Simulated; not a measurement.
# N2Nd2, PBE: a self-consistent calculation at fixed positions

Program: an electronic-structure code (development build), plane waves with its own PAW datasets. The cell is strained, with displaced atoms. It was generated, and needn't be a real material.

## Input

Lengths are in Å, energies in eV and positions fractional. Keys for the starting density, mixing and convergence are left out.

```yaml
crystal:
  lattice:
    - [-2.559728, -0.063001, 2.637928]
    - [2.574574, 0.053444, 2.652773]
    - [0.116445, 5.265955, -0.009556]
  atoms:
    - { symbol: "N", position: [0.025832, 0.980101, 0.967707] }
    - { symbol: "N", position: [0.536271, 0.435285, 0.490972] }
    - { symbol: Nd, position: [0.040407, 0.990769, 0.483032] }
    - { symbol: Nd, position: [0.440541, 0.517089, 0.986072] }
kpoints:
  mp_grid: { grid: [5, 5, 4], shift: [0.5, 0.0, 0.0] }
magnetization:
  spin_polarized: false
scf:
  occupations: { method: fermi_dirac }
  lower_state_search: "off"
hamiltonian:
  pseudopotentials: { kind: paw }
  xc: pbe
basis:
  ecutwfc: 420
```

## Result

- Free energy: -15432.0067 eV per cell, -3858.0017 eV per atom (its zero depends on the PAW datasets)
- Energy extrapolated to zero smearing: -15431.4766 eV per cell
- Valence electrons: 38
- k-points at the start of the run: 51
- Spin: not polarised

Electrons near each atom are the smooth valence density's integral over a sphere (radii in Å: N 1.02, Nd 1.40). The spheres may overlap, only waves up to 11 Å⁻¹ are summed, and the values aren't ionic charges.

| Atom | Electrons |
|---|---|
| N 1 | 4.72 |
| N 2 | 4.67 |
| Nd 3 | 11.54 |
| Nd 4 | 11.59 |

Long-wave Fourier components of the smooth valence density, as its integral over the cell times exp(-iG·r), in electrons:

| h k l | d, Å | Re | Im |
|---|---|---|---|
| 0 0 1 | 5.262 | -0.07 | 0.47 |
| 0 1 0 | 3.694 | 0.33 | 0.26 |
| 1 0 0 | 3.672 | 0.35 | -4.79 |
| 0 1 1 | 3.066 | -6.81 | 1.79 |
| 1 0 -1 | 3.062 | -6.00 | -1.81 |
| 0 1 -1 | 2.982 | -6.15 | 2.51 |
| 1 0 1 | 2.964 | -5.31 | -2.38 |
| 1 1 0 | 2.645 | 16.8 | 0.82 |
| 0 0 2 | 2.631 | 16.6 | 3.67 |
| 1 -1 0 | 2.565 | 14.8 | -1.86 |
| 1 1 -1 | 2.367 | 0.10 | 1.18 |
| 1 1 1 | 2.360 | -0.20 | 1.76 |
| 1 -1 -1 | 2.348 | 0.34 | 3.95 |
| 1 -1 1 | 2.266 | -0.17 | 4.21 |

This state isn't known to be the ground state.
